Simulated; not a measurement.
# Rh4Si4Nb4, PBE: a self-consistent calculation at fixed positions

Program: an electronic-structure code (development build), plane waves with its own PAW datasets. The cell is strained, with displaced atoms. It was generated, and needn't be a real material.

## Input

Lengths are in Å, energies in eV and positions fractional. Keys for the starting density, mixing and convergence are left out.

```yaml
crystal:
  lattice:
    - [6.412494, -0.002762, -0.007398]
    - [-0.001622, 3.76349, -0.00706]
    - [-0.008451, -0.013737, 7.318704]
  atoms:
    - { symbol: Rh, position: [0.128324, 0.218211, 0.569701] }
    - { symbol: Rh, position: [0.348765, 0.752174, 0.061359] }
    - { symbol: Rh, position: [0.657199, 0.244156, 0.944365] }
    - { symbol: Rh, position: [0.847948, 0.760162, 0.428644] }
    - { symbol: Si, position: [0.762086, 0.247272, 0.6261] }
    - { symbol: Si, position: [0.746495, 0.734441, 0.127971] }
    - { symbol: Si, position: [0.268692, 0.236061, 0.858495] }
    - { symbol: Si, position: [0.216124, 0.734414, 0.368854] }
    - { symbol: Nb, position: [0.029557, 0.273953, 0.175859] }
    - { symbol: Nb, position: [0.474214, 0.730048, 0.662522] }
    - { symbol: Nb, position: [0.536645, 0.274724, 0.326753] }
    - { symbol: Nb, position: [0.9581, 0.778278, 0.826519] }
kpoints:
  mp_grid: { grid: [3, 5, 3], shift: [0.5, 0.5, 0.5] }
magnetization:
  spin_polarized: false
scf:
  occupations: { method: fermi_dirac }
  lower_state_search: "off"
hamiltonian:
  pseudopotentials: { kind: paw }
  xc: pbe
basis:
  ecutwfc: 420
```

## Result

- Free energy: -46373.5702 eV per cell, -3864.4642 eV per atom (its zero depends on the PAW datasets)
- Energy extrapolated to zero smearing: -46373.4881 eV per cell
- Valence electrons: 136
- k-points at the start of the run: 23
- Spin: not polarised

Electrons near each atom are the smooth valence density's integral over a sphere (radii in Å: Rh 1.40, Si 1.40, Nb 1.40). The spheres may overlap, only waves up to 11 Å⁻¹ are summed, and the values aren't ionic charges.

| Atom | Electrons |
|---|---|
| Rh 1 | 16.71 |
| Rh 2 | 16.55 |
| Rh 3 | 16.65 |
| Rh 4 | 16.78 |
| Si 5 | 4.14 |
| Si 6 | 4.22 |
| Si 7 | 4.00 |
| Si 8 | 4.05 |
| Nb 9 | 11.41 |
| Nb 10 | 11.33 |
| Nb 11 | 11.32 |
| Nb 12 | 11.38 |

Long-wave Fourier components of the smooth valence density, as the integral over the cell of the density times exp(-iG·r), in electrons:

| h k l | d, Å | Re | Im |
|---|---|---|---|
| 0 0 1 | 7.319 | -0.10 | -1.03 |
| 1 0 0 | 6.412 | 2.41 | 3.43 |
| 1 0 -1 | 4.829 | -13.9 | -1.07 |
| 1 0 1 | 4.817 | -12.8 | 0.08 |
| 0 1 0 | 3.764 | 1.61 | 0.23 |
| 0 0 2 | 3.659 | 15.5 | -1.01 |
| 0 1 -1 | 3.352 | 2.80 | -4.09 |
| 0 1 1 | 3.342 | -4.77 | 3.06 |
| 1 -1 0 | 3.247 | 2.84 | 1.02 |
| 1 1 0 | 3.244 | 4.89 | -2.01 |
| 2 0 0 | 3.206 | 8.93 | -0.34 |
| 1 0 -2 | 3.181 | 24.4 | 0.45 |
| 1 0 2 | 3.175 | -27.1 | 1.08 |
| 1 1 -1 | 2.971 | 21.0 | 0.72 |

This state isn't known to be the ground state.
